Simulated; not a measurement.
# Pt2Si2Yb, a composed functional: a self-consistent calculation at fixed positions

Program: an electronic-structure code (development build), plane waves with its own PAW datasets. The cell is strained, with displaced atoms. It was generated, and needn't be a real material.

## Input

Lengths are in Å, energies in eV and positions fractional. Keys for the starting density, mixing and convergence are left out.

```yaml
crystal:
  lattice:
    - [0.076944, 4.020838, 0.085901]
    - [3.98089, 0.076944, 0.053645]
    - [1.964438, 1.945643, -4.849157]
  atoms:
    - { symbol: Pt, position: [0.721911, 0.255975, 0.506502] }
    - { symbol: Pt, position: [0.196844, 0.753901, 0.515242] }
    - { symbol: Si, position: [0.360421, 0.371919, 0.273708] }
    - { symbol: Si, position: [0.646516, 0.596519, 0.783463] }
    - { symbol: Yb, position: [0.957514, 0.045097, 0.000702] }
kpoints:
  mp_grid: { grid: [5, 5, 4], shift: [0.0, 0.0, 0.0] }
magnetization:
  spin_polarized: false
scf:
  occupations: { method: fermi_dirac }
  lower_state_search: standard
hamiltonian:
  pseudopotentials: { kind: paw }
  xc: { exchange: r2scan, correlation: pbe }
basis:
  ecutwfc: 500
```

## Result

- Free energy: -40155.0199 eV per cell, -8031.0040 eV per atom (its zero depends on the PAW datasets)
- Energy extrapolated to zero smearing: -40154.9508 eV per cell
- Valence electrons: 68
- k-points at the start of the run: 51
- Spin: not polarised

Electrons near each atom are the smooth valence density's integral over a sphere (radii in Å: Pt 1.40, Si 1.40, Yb 1.40). The spheres may overlap, only waves up to 11 Å⁻¹ are summed, and the values aren't ionic charges.

| Atom | Electrons |
|---|---|
| Pt 1 | 17.54 |
| Pt 2 | 17.57 |
| Si 3 | 4.39 |
| Si 4 | 4.25 |
| Yb 5 | 22.16 |

Long-wave Fourier components of the smooth valence density, as its integral over the cell times exp(-iG·r), in electrons:

| h k l | d, Å | Re | Im |
|---|---|---|---|
| 0 0 1 | 4.914 | -8.86 | 1.89 |
| 1 0 0 | 3.773 | 17.6 | 5.50 |
| 0 1 0 | 3.720 | 14.8 | -5.45 |
| 1 0 1 | 3.665 | 13.6 | 5.09 |
| 0 1 1 | 3.655 | 14.6 | -4.98 |
| 1 1 1 | 2.881 | -2.75 | -3.85 |
| 1 -1 0 | 2.774 | -4.43 | 2.17 |
| 1 0 -1 | 2.592 | 13.5 | 3.51 |
| 0 1 -1 | 2.561 | 15.6 | -3.87 |
| 1 1 0 | 2.539 | 32.3 | 3.83 |
| 0 1 2 | 2.498 | 15.5 | -4.52 |
| 1 0 2 | 2.489 | 14.9 | 3.52 |
| 0 0 2 | 2.457 | 30.6 | -2.08 |
| 1 1 2 | 2.435 | 31.5 | 1.17 |

This state isn't known to be the ground state.
